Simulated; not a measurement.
# Cd2Se2, PBE: a self-consistent calculation at fixed positions

Program: an electronic-structure code (development build), plane waves with its own PAW datasets. The cell is strained, with displaced atoms. It was generated, and needn't be a real material.

## Input

Lengths are in Å, energies in eV and positions fractional. Keys for the starting density, mixing and convergence are left out.

```yaml
crystal:
  lattice:
    - [2.119261, 3.72174, -0.002714]
    - [-2.10737, 3.714874, 0.011581]
    - [-0.023328, 0.008355, 7.047236]
  atoms:
    - { symbol: Cd, position: [0.757909, 0.695738, 0.021261] }
    - { symbol: Cd, position: [0.40436, 0.305421, 0.57906] }
    - { symbol: Se, position: [0.676161, 0.700016, 0.365214] }
    - { symbol: Se, position: [0.391573, 0.313177, 0.893257] }
kpoints:
  mp_grid: { grid: [5, 5, 3], shift: [0.0, 0.5, 0.5] }
magnetization:
  spin_polarized: false
scf:
  occupations: { method: cold, width: 0.1199 }
  lower_state_search: "off"
hamiltonian:
  pseudopotentials: { kind: paw }
  xc: pbe
basis:
  ecutwfc: 420
```

## Result

- Free energy: -27448.0354 eV per cell, -6862.0089 eV per atom (its zero depends on the PAW datasets)
- Energy extrapolated to zero smearing: -27448.0354 eV per cell
- Valence electrons: 72
- k-points at the start of the run: 38
- Spin: not polarised

Electrons near each atom are the smooth valence density's integral over a sphere (radii in Å: Cd 1.40, Se 1.40). The spheres may overlap, only waves up to 11 Å⁻¹ are summed, and the values aren't ionic charges.

| Atom | Electrons |
|---|---|
| Cd 1 | 18.89 |
| Cd 2 | 18.88 |
| Se 3 | 15.05 |
| Se 4 | 15.42 |

Long-wave Fourier components of the smooth valence density, as its integral over the cell times exp(-iG·r), in electrons:

| h k l | d, Å | Re | Im |
|---|---|---|---|
| 0 0 1 | 7.047 | 3.77 | 4.31 |
| 1 1 0 | 3.718 | -30.5 | 13.5 |
| 1 0 0 | 3.680 | -26.7 | 9.75 |
| 0 1 0 | 3.669 | -18.7 | 0.39 |
| 0 0 2 | 3.524 | 23.5 | 7.43 |
| 1 1 1 | 3.292 | -27.5 | 2.14 |
| 1 1 -1 | 3.285 | 12.6 | -6.33 |
| 1 0 -1 | 3.268 | -10.6 | 16.0 |
| 0 1 1 | 3.264 | 21.3 | 7.57 |
| 1 0 1 | 3.256 | 25.2 | 1.17 |
| 0 1 -1 | 3.245 | -24.4 | 11.1 |
| 1 1 2 | 2.561 | -5.98 | 1.95 |
| 1 1 -2 | 2.554 | -18.9 | 9.86 |
| 1 0 -2 | 2.551 | -0.80 | 8.93 |

This state isn't known to be the ground state.
